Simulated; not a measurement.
# HfS2Mn, LDA: a self-consistent calculation at fixed positions

Program: an electronic-structure code (development build), plane waves with its own PAW datasets. The cell is a known structure type with other elements put in, at an estimated volume. It was generated, and needn't be a real material.

## Input

Lengths are in Å, energies in eV and positions fractional. Keys for the starting density, mixing and convergence are left out.

```yaml
crystal:
  lattice:
    - [3.26716494, 0.0, 0.0]
    - [-1.63358297, 2.82945473, 0.0]
    - [-1.63358297, 0.94315158, 7.59964939]
  atoms:
    - { symbol: Hf, position: [0.5, 0.5, 0.5] }
    - { symbol: S, position: [0.264, 0.736, 0.792] }
    - { symbol: S, position: [0.736, 0.264, 0.208] }
    - { symbol: Mn, position: [0.0, 0.0, 0.0], spin: 4.5, spin_axis: [1.0, 0.0, 0.0] }
kpoints:
  mp_grid: { grid: [6, 6, 3], shift: [0.5, 0.5, 0.0] }
magnetization:
  noncollinear: true
  spin_orbit: false
  spin_spiral: { q: [-0.127, 0.466, 0.368] }
scf:
  occupations: { method: fermi_dirac }
hamiltonian:
  pseudopotentials: { kind: paw }
  xc: lda
basis:
  ecutwfc: 420
```

## Result

- Free energy: -21059.1773 eV per cell, -5264.7943 eV per atom (its zero depends on the PAW datasets)
- Energy extrapolated to zero smearing: -21059.1432 eV per cell
- Valence electrons: 53
- k-points at the start of the run: 54
- Spin: spinor wavefunctions

Electrons near each atom are the smooth valence density's integral over a sphere (radii in Å: Hf 1.40, S 1.32, Mn 1.40). The spheres may overlap, only waves up to 11 Å⁻¹ are summed, and the values aren't ionic charges. The spin moments are the program's own, under a smooth weight round each atom that overlaps its neighbours', so an atom can show some of a neighbour's spin and they needn't add up to the total. Each is in the spiral's frame at its atom.

| Atom | Electrons | Spin moment (x, y, z), μB |
|---|---|---|
| Hf 1 | 23.83 | -0.04, 0.00, 0.00 |
| S 2 | 5.40 | 0.05, 0.03, 0.00 |
| S 3 | 5.40 | 0.05, -0.03, 0.00 |
| Mn 4 | 14.38 | 3.51, 0.00, 0.00 |

Long-wave Fourier components of the smooth valence density, as its integral over the cell times exp(-iG·r), in electrons:

| h k l | d, Å | Re | Im |
|---|---|---|---|
| 0 0 1 | 7.600 | -7.34 | 0.00 |
| 0 0 2 | 3.800 | 25.2 | 0.00 |
| 0 1 0 | 2.808 | -6.95 | 0.00 |
| 1 0 0 | 2.808 | -6.96 | 0.00 |
| 1 -1 -1 | 2.808 | -6.95 | 0.00 |
| 0 1 1 | 2.746 | 21.7 | 0.00 |
| 1 0 -1 | 2.746 | 21.7 | 0.00 |
| 1 -1 0 | 2.746 | 21.7 | 0.00 |
| 0 1 -1 | 2.534 | 27.9 | 0.00 |
| 1 0 1 | 2.534 | 27.9 | 0.00 |
| 1 -1 -2 | 2.534 | 27.9 | 0.00 |
| 0 0 3 | 2.533 | -8.94 | 0.00 |
| 0 1 2 | 2.404 | -7.11 | 0.00 |
| 1 0 -2 | 2.404 | -7.11 | 0.00 |

This state isn't known to be the ground state.
